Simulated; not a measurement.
# In3Lu9N3, PBE: a self-consistent calculation at fixed positions

Program: an electronic-structure code (development build), plane waves with its own PAW datasets. The cell is a slab in vacuum. It was generated, and needn't be a real material.

## Input

Lengths are in Å, energies in eV and positions fractional. Keys for the starting density, mixing and convergence are left out.

```yaml
crystal:
  lattice:
    - [4.673989, 0.0, 0.0]
    - [-0.017534, 4.690439, 0.0]
    - [0.0, 0.0, 24.291845]
  atoms:
    - { symbol: In, position: [0.983627, 0.995982, 0.045942] }
    - { symbol: In, position: [0.996351, 0.987467, 0.239568] }
    - { symbol: In, position: [0.013956, 0.016075, 0.438117] }
    - { symbol: Lu, position: [0.981458, 0.461268, 0.136056] }
    - { symbol: Lu, position: [0.975474, 0.519781, 0.333846] }
    - { symbol: Lu, position: [0.028484, 0.530272, 0.530919] }
    - { symbol: Lu, position: [0.514592, 0.528487, 0.056054] }
    - { symbol: Lu, position: [0.485791, 0.510241, 0.239732] }
    - { symbol: Lu, position: [0.519343, 0.49264, 0.44049] }
    - { symbol: Lu, position: [0.478346, 0.014635, 0.148833] }
    - { symbol: Lu, position: [0.53214, 0.994695, 0.330928] }
    - { symbol: Lu, position: [0.524061, 0.02344, 0.530956] }
    - { symbol: "N", position: [0.501322, 0.490425, 0.141064] }
    - { symbol: "N", position: [0.469783, 0.503354, 0.340679] }
    - { symbol: "N", position: [0.536066, 0.509894, 0.535492] }
kpoints:
  mp_grid: { grid: [4, 4, 1], shift: [0.5, 0.0, 0.0] }
magnetization:
  spin_polarized: false
scf:
  occupations: { method: fermi_dirac }
  lower_state_search: "off"
hamiltonian:
  pseudopotentials: { kind: paw }
  xc: pbe
basis:
  ecutwfc: 420
```

## Result

- Free energy: -150547.1143 eV per cell, -10036.4743 eV per atom (its zero depends on the PAW datasets)
- Energy extrapolated to zero smearing: -150546.9889 eV per cell
- Valence electrons: 279
- k-points at the start of the run: 8
- Spin: not polarised

Electrons near each atom are the smooth valence density's integral over a sphere (radii in Å: In 1.40, Lu 1.40, N 1.02). The spheres may overlap, only waves up to 11 Å⁻¹ are summed, and the values aren't ionic charges.

| Atom | Electrons |
|---|---|
| In 1 | 11.49 |
| In 2 | 11.62 |
| In 3 | 11.56 |
| Lu 4 | 23.06 |
| Lu 5 | 22.99 |
| Lu 6 | 22.93 |
| Lu 7 | 23.06 |
| Lu 8 | 22.99 |
| Lu 9 | 22.97 |
| Lu 10 | 23.04 |
| Lu 11 | 22.99 |
| Lu 12 | 22.94 |
| N 13 | 5.00 |
| N 14 | 4.85 |
| N 15 | 4.85 |

Long-wave Fourier components of the smooth valence density, as its integral over the cell times exp(-iG·r), in electrons:

| h k l | d, Å | Re | Im |
|---|---|---|---|
| 0 0 1 | 24.292 | -43.6 | -143 |
| 0 0 2 | 12.146 | 30.2 | -28.4 |
| 0 0 3 | 8.097 | -39.8 | -20.7 |
| 0 0 4 | 6.073 | 8.59 | -47.3 |
| 0 0 5 | 4.858 | -43.2 | 32.6 |
| 0 1 0 | 4.690 | -43.7 | 1.41 |
| 1 0 0 | 4.674 | -44.3 | 9.62 |
| 0 1 1 | 4.605 | 2.82 | 21.1 |
| 0 1 -1 | 4.605 | 3.00 | -24.5 |
| 1 0 1 | 4.590 | 9.34 | 23.0 |
| 1 0 -1 | 4.590 | -0.92 | -28.0 |
| 0 1 2 | 4.375 | -14.8 | 4.11 |
| 0 1 -2 | 4.375 | -4.19 | -3.83 |
| 1 0 2 | 4.362 | -7.16 | 6.71 |

This state isn't known to be the ground state.
